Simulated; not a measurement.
# F2S2Dy2, HSE06: a self-consistent calculation at fixed positions

Program: an electronic-structure code (development build), plane waves with its own PAW datasets. The cell is a known structure type with other elements put in, at an estimated volume. It was generated, and needn't be a real material.

## Input

Lengths are in Å, energies in eV and positions fractional. Keys for the starting density, mixing and convergence are left out.

```yaml
crystal:
  lattice:
    - [3.829653, 0.0, 0.0]
    - [0.0, 3.829653, 0.0]
    - [0.0, 0.0, 6.799777]
  atoms:
    - { symbol: F, position: [0.75, 0.25, 0.0], spin: 0.0 }
    - { symbol: F, position: [0.25, 0.75, 0.0], spin: 0.0 }
    - { symbol: S, position: [0.25, 0.25, 0.6487], spin: 0.0 }
    - { symbol: S, position: [0.75, 0.75, 0.3513], spin: 0.0 }
    - { symbol: Dy, position: [0.25, 0.25, 0.2296], spin: 5.0 }
    - { symbol: Dy, position: [0.75, 0.75, 0.7704], spin: 5.0 }
kpoints:
  mp_grid: { grid: [5, 5, 3], shift: [0, 0, 0] }
magnetization:
  spin_polarized: true
scf:
  occupations: { method: methfessel_paxton, width: 0.0639 }
hamiltonian:
  pseudopotentials: { kind: paw }
  xc: hse06
total_charge: 1
basis:
  ecutwfc: 420
```

## Result

- Free energy: -24657.3123 eV per cell, -4109.5521 eV per atom (its zero depends on the PAW datasets)
- Energy extrapolated to zero smearing: -24657.3124 eV per cell
- Valence electrons: 65
- k-points at the start of the run: 12
- Spin: collinear
- Total spin moment of the cell: about 9.2 μB

Electrons near each atom are the smooth valence density's integral over a sphere (radii in Å: F 0.96, S 1.32, Dy 1.40). The spheres may overlap, only waves up to 11 Å⁻¹ are summed, and the values aren't ionic charges. The spin moments are the program's own, from other spheres that don't overlap.

| Atom | Electrons | Spin moment, μB |
|---|---|---|
| F 1 | 6.74 | -0.02 |
| F 2 | 6.74 | -0.02 |
| S 3 | 5.27 | -0.34 |
| S 4 | 5.27 | -0.34 |
| Dy 5 | 17.46 | 4.97 |
| Dy 6 | 17.46 | 4.97 |

Long-wave Fourier components of the smooth valence density, as its integral over the cell times exp(-iG·r), in electrons:

| h k l | d, Å | Re | Im |
|---|---|---|---|
| 0 0 1 | 6.800 | 11.8 | 0.00 |
| 0 0 2 | 3.400 | -16.4 | 0.00 |
| 0 1 1 | 3.337 | -21.4 | 0.00 |
| 0 1 -1 | 3.337 | 21.4 | 0.00 |
| 1 0 1 | 3.337 | -21.5 | 0.00 |
| 1 0 -1 | 3.337 | 21.5 | 0.00 |
| 1 1 0 | 2.708 | -16.9 | 0.00 |
| 1 -1 0 | 2.708 | 16.9 | 0.00 |
| 0 1 2 | 2.542 | -9.12 | 0.00 |
| 0 1 -2 | 2.542 | 9.12 | 0.00 |
| 1 0 2 | 2.542 | -9.12 | 0.00 |
| 1 0 -2 | 2.542 | 9.12 | 0.00 |
| 1 1 1 | 2.516 | 9.21 | 0.00 |
| 1 1 -1 | 2.516 | 9.21 | 0.00 |

This state isn't known to be the ground state. A hybrid can settle in a wrong state on a partly filled d or f shell, so these values are doubtful.
